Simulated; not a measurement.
# KNi2In9, r2SCAN with spin-orbit coupling: a self-consistent calculation at fixed positions

Program: an electronic-structure code (development build), plane waves with its own PAW datasets. The cell is strained, with displaced atoms. It was generated, and needn't be a real material.

## Input

Lengths are in Å, energies in eV and positions fractional. Keys for the starting density, mixing and convergence are left out.

```yaml
crystal:
  lattice:
    - [4.185184, 7.716463, 0.010043]
    - [-4.441817, 7.86463, -0.026224]
    - [0.017483, -0.004504, 4.158297]
  atoms:
    - { symbol: K, position: [0.020798, 0.988164, 0.997561] }
    - { symbol: Ni, position: [0.345225, 0.333654, 0.107395] }
    - { symbol: Ni, position: [0.649613, 0.671173, 0.00268] }
    - { symbol: In, position: [0.179482, 0.207741, 0.468223] }
    - { symbol: In, position: [0.784355, 0.425419, 0.485105] }
    - { symbol: In, position: [0.602104, 0.197762, 0.499817] }
    - { symbol: In, position: [0.80882, 0.788414, 0.516573] }
    - { symbol: In, position: [0.19234, 0.598151, 0.502217] }
    - { symbol: In, position: [0.40745, 0.7767, 0.476984] }
    - { symbol: In, position: [0.020867, 0.477866, 0.993123] }
    - { symbol: In, position: [0.528301, 0.46351, 0.946239] }
    - { symbol: In, position: [0.496302, 0.006072, 0.994058] }
kpoints:
  mp_grid: { grid: [3, 3, 4], shift: [0.5, 0.0, 0.0] }
magnetization:
  noncollinear: true
  spin_orbit: true
scf:
  occupations: { method: fermi_dirac }
hamiltonian:
  pseudopotentials: { kind: paw_fr }
  xc: r2scan
basis:
  ecutwfc: 500
```

## Result

- Free energy: -63650.6871 eV per cell, -5304.2239 eV per atom (its zero depends on the PAW datasets)
- Energy extrapolated to zero smearing: -63650.6167 eV per cell
- Valence electrons: 162
- k-points at the start of the run: 19
- Spin: spinor wavefunctions, with every site's spin moment under 0.01 μB

Electrons near each atom are the smooth valence density's integral over a sphere (radii in Å: K 1.40, Ni 1.38, In 1.40). The spheres may overlap, only waves up to 11 Å⁻¹ are summed, and the values aren't ionic charges.

| Atom | Electrons |
|---|---|
| K 1 | 7.84 |
| Ni 2 | 17.81 |
| Ni 3 | 17.61 |
| In 4 | 11.49 |
| In 5 | 11.51 |
| In 6 | 11.53 |
| In 7 | 11.43 |
| In 8 | 11.52 |
| In 9 | 11.45 |
| In 10 | 11.59 |
| In 11 | 11.61 |
| In 12 | 11.53 |

Long-wave Fourier components of the smooth valence density, as its integral over the cell times exp(-iG·r), in electrons:

| h k l | d, Å | Re | Im |
|---|---|---|---|
| 1 1 0 | 7.787 | -23.0 | -0.27 |
| 0 1 0 | 7.654 | -28.6 | -1.87 |
| 1 0 0 | 7.439 | -26.8 | 0.30 |
| 1 2 0 | 4.515 | 18.3 | 1.57 |
| 2 1 0 | 4.383 | 13.9 | 1.44 |
| 1 -1 0 | 4.312 | 17.6 | -2.20 |
| 0 0 1 | 4.158 | 5.04 | -8.96 |
| 2 2 0 | 3.894 | -10.8 | -0.83 |
| 0 2 0 | 3.827 | -7.24 | 3.04 |
| 2 0 0 | 3.719 | 0.54 | -10.3 |
| 1 1 -1 | 3.671 | -16.2 | -8.98 |
| 0 1 -1 | 3.667 | 0.09 | -3.72 |
| 1 1 1 | 3.665 | -7.57 | 3.68 |
| 0 1 1 | 3.641 | -17.6 | 0.68 |

This state isn't known to be the ground state.
